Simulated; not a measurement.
# Br4Rb2I2Pd, PBE: a self-consistent calculation at fixed positions

Program: an electronic-structure code (development build), plane waves with its own PAW datasets. The cell is strained, with displaced atoms. It was generated, and needn't be a real material.

## Input

Lengths are in Å, energies in eV and positions fractional. Keys for the starting density, mixing and convergence are left out.

```yaml
crystal:
  lattice:
    - [-4.086341, 4.086115, 4.412221]
    - [4.082411, -4.081261, 4.404033]
    - [4.096727, 4.091647, -4.407696]
  atoms:
    - { symbol: Br, position: [0.202221, 0.205334, 0.410403] }
    - { symbol: Br, position: [0.197164, 0.779825, 0.007151] }
    - { symbol: Br, position: [0.786387, 0.797201, 0.585579] }
    - { symbol: Br, position: [0.789477, 0.206871, 0.99828] }
    - { symbol: Rb, position: [0.252972, 0.736794, 0.490376] }
    - { symbol: Rb, position: [0.756299, 0.240174, 0.485989] }
    - { symbol: I, position: [0.372981, 0.357579, 0.012853] }
    - { symbol: I, position: [0.638871, 0.649606, 0.996644] }
    - { symbol: Pd, position: [0.016021, 0.011669, 0.028508] }
kpoints:
  mp_grid: { grid: [3, 3, 3], shift: [0.0, 0.0, 0.0] }
magnetization:
  spin_polarized: false
scf:
  occupations: { method: fermi_dirac }
  lower_state_search: "off"
hamiltonian:
  pseudopotentials: { kind: paw }
  xc: pbe
basis:
  ecutwfc: 420
```

## Result

- Free energy: -39673.2725 eV per cell, -4408.1414 eV per atom (its zero depends on the PAW datasets)
- Energy extrapolated to zero smearing: -39673.2719 eV per cell
- Valence electrons: 98
- k-points at the start of the run: 14
- Spin: not polarised

Electrons near each atom are the smooth valence density's integral over a sphere (radii in Å: Br 1.40, Rb 1.40, I 1.40, Pd 1.40). The spheres may overlap, only waves up to 11 Å⁻¹ are summed, and the values aren't ionic charges.

| Atom | Electrons |
|---|---|
| Br 1 | 6.30 |
| Br 2 | 6.14 |
| Br 3 | 6.08 |
| Br 4 | 6.12 |
| Rb 5 | 7.44 |
| Rb 6 | 7.44 |
| I 7 | 15.14 |
| I 8 | 15.14 |
| Pd 9 | 17.53 |

Long-wave Fourier components of the smooth valence density, as its integral over the cell times exp(-iG·r), in electrons:

| h k l | d, Å | Re | Im |
|---|---|---|---|
| 1 0 0 | 5.999 | 2.58 | -0.59 |
| 1 0 -1 | 5.999 | 3.77 | 1.67 |
| 0 1 0 | 5.993 | 3.74 | -0.66 |
| 0 1 -1 | 5.992 | 4.78 | 1.59 |
| 0 0 1 | 5.790 | 32.2 | -5.01 |
| 1 -1 0 | 5.776 | 32.2 | 1.05 |
| 1 1 -1 | 4.408 | 15.0 | 1.70 |
| 1 -1 -1 | 4.090 | 34.9 | 0.12 |
| 1 -1 1 | 4.089 | 34.3 | -4.55 |
| 1 1 0 | 3.508 | 19.4 | -1.15 |
| 1 1 -2 | 3.507 | 17.0 | 2.17 |
| 2 0 -1 | 3.506 | 20.5 | -1.63 |
| 0 2 -1 | 3.502 | 16.3 | 0.35 |
| 1 0 1 | 3.382 | -6.78 | -2.67 |

This state isn't known to be the ground state.
